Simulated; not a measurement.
# Y2Te4, a composed functional: a self-consistent calculation at fixed positions

Program: an electronic-structure code (development build), plane waves with its own PAW datasets. The cell is disordered. It was generated, and needn't be a real material.

## Input

Lengths are in Å, energies in eV and positions fractional. Keys for the starting density, mixing and convergence are left out.

```yaml
crystal:
  lattice:
    - [5.214267, -0.593476, -2.374889]
    - [0.231692, 6.319532, -0.623343]
    - [0.108728, -0.052856, 4.783747]
  atoms:
    - { symbol: "Y", position: [0.948314, 0.323342, 0.715892] }
    - { symbol: "Y", position: [0.69061, 0.640787, 0.149509] }
    - { symbol: Te, position: [0.490818, 0.172559, 0.102512] }
    - { symbol: Te, position: [0.161324, 0.788329, 0.76959] }
    - { symbol: Te, position: [0.545059, 0.938337, 0.606189] }
    - { symbol: Te, position: [0.060544, 0.030142, 0.226502] }
kpoints:
  mp_grid: { grid: [4, 3, 4], shift: [0.5, 0.0, 0.0] }
magnetization:
  spin_polarized: false
scf:
  occupations: { method: fermi_dirac }
  lower_state_search: "off"
hamiltonian:
  pseudopotentials: { kind: paw }
  xc:
    exchange: { pbe: { weight: 1.0, kappa: 0.916, mu: 0.1991 } }
    correlation: { pbe: { weight: 1.0, beta: 0.0616 } }
basis:
  ecutwfc: 420
```

## Result

- Free energy: -35540.4464 eV per cell, -5923.4077 eV per atom (its zero depends on the PAW datasets)
- Energy extrapolated to zero smearing: -35540.3928 eV per cell
- Valence electrons: 86
- k-points at the start of the run: 24
- Spin: not polarised

Electrons near each atom are the smooth valence density's integral over a sphere (radii in Å: Y 1.40, Te 1.40). The spheres may overlap, only waves up to 11 Å⁻¹ are summed, and the values aren't ionic charges.

| Atom | Electrons |
|---|---|
| Y 1 | 8.90 |
| Y 2 | 8.90 |
| Te 3 | 14.33 |
| Te 4 | 14.33 |
| Te 5 | 14.34 |
| Te 6 | 14.33 |

Long-wave Fourier components of the smooth valence density, as the integral over the cell of the density times exp(-iG·r), in electrons:

| h k l | d, Å | Re | Im |
|---|---|---|---|
| 0 1 0 | 6.298 | 26.6 | 2.75 |
| 1 0 0 | 5.287 | -1.76 | -2.79 |
| 0 0 1 | 4.368 | 6.16 | 1.49 |
| 1 0 -1 | 4.308 | -7.63 | -5.88 |
| 1 -1 0 | 4.214 | -9.08 | -11.3 |
| 1 1 0 | 3.902 | -0.97 | -6.51 |
| 0 1 -1 | 3.830 | 7.80 | -1.51 |
| 1 1 -1 | 3.668 | 6.25 | 6.48 |
| 1 -1 -1 | 3.453 | 17.8 | 12.8 |
| 0 1 1 | 3.389 | -14.4 | -9.70 |
| 0 2 0 | 3.149 | -2.69 | -1.39 |
| 1 0 1 | 2.857 | 3.94 | 1.10 |
| 2 0 -1 | 2.807 | -1.16 | 4.38 |
| 1 -2 0 | 2.803 | -3.25 | -1.93 |

This state isn't known to be the ground state.
